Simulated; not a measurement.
# Pb2Pd2O4, a composed functional: a self-consistent calculation at fixed positions

Program: an electronic-structure code (development build), plane waves with its own PAW datasets. The cell is strained, with displaced atoms. It was generated, and needn't be a real material. It carries a charge of +1 e.

## Input

Lengths are in Å, energies in eV and positions fractional. Keys for the starting density, mixing and convergence are left out.

```yaml
crystal:
  lattice:
    - [-0.065056, 0.011514, 4.720356]
    - [4.954034, -2.842468, 2.287396]
    - [4.97976, 2.774362, -2.419462]
  atoms:
    - { symbol: Pb, position: [0.051646, 0.744949, 0.258105] }
    - { symbol: Pb, position: [0.99059, 0.220925, 0.757791] }
    - { symbol: Pd, position: [0.496709, 0.988123, 0.503301] }
    - { symbol: Pd, position: [0.48919, 0.47915, 0.016387] }
    - { symbol: O, position: [0.998154, 0.358069, 0.367705] }
    - { symbol: O, position: [0.484025, 0.152798, 0.138982] }
    - { symbol: O, position: [0.979206, 0.678503, 0.640093] }
    - { symbol: O, position: [0.546724, 0.842703, 0.877329] }
kpoints:
  mp_grid: { grid: [5, 4, 4], shift: [0.5, 0.0, 0.0] }
magnetization:
  spin_polarized: false
scf:
  occupations: { method: fermi_dirac }
  lower_state_search: "off"
hamiltonian:
  pseudopotentials: { kind: paw }
  xc: { exchange: r2scan, correlation: pbesol }
total_charge: 1
basis:
  ecutwfc: 500
```

## Result

- Free energy: -40144.2773 eV per cell, -5018.0347 eV per atom (its zero depends on the PAW datasets)
- Energy extrapolated to zero smearing: -40144.2138 eV per cell
- Valence electrons: 87
- k-points at the start of the run: 42
- Spin: not polarised

Electrons near each atom are the smooth valence density's integral over a sphere (radii in Å: Pb 1.40, Pd 1.40, O 0.95). The spheres may overlap, only waves up to 11 Å⁻¹ are summed, and the values aren't ionic charges.

| Atom | Electrons |
|---|---|
| Pb 1 | 11.76 |
| Pb 2 | 11.76 |
| Pd 3 | 17.16 |
| Pd 4 | 17.17 |
| O 5 | 5.56 |
| O 6 | 5.62 |
| O 7 | 5.58 |
| O 8 | 5.57 |

Long-wave Fourier components of the smooth valence density, as the integral over the cell of the density times exp(-iG·r), in electrons:

| h k l | d, Å | Re | Im |
|---|---|---|---|
| 0 1 1 | 4.965 | -14.4 | 0.53 |
| 0 1 0 | 4.925 | 1.99 | 0.10 |
| 0 0 1 | 4.868 | 0.16 | -1.42 |
| 1 0 -1 | 4.308 | -7.83 | -2.48 |
| 1 1 0 | 4.218 | -8.47 | 2.15 |
| 1 0 0 | 3.624 | -8.81 | -1.80 |
| 1 1 -1 | 3.608 | 8.47 | 5.11 |
| 1 -1 -1 | 2.970 | 37.9 | -3.48 |
| 1 0 -2 | 2.935 | -35.8 | -3.48 |
| 1 2 0 | 2.902 | -36.8 | -6.19 |
| 1 1 1 | 2.887 | 34.2 | 0.96 |
| 0 2 1 | 2.870 | 2.15 | -1.25 |
| 0 1 2 | 2.836 | -0.78 | 0.59 |
| 0 1 -1 | 2.814 | -18.6 | -6.02 |

This state isn't known to be the ground state.
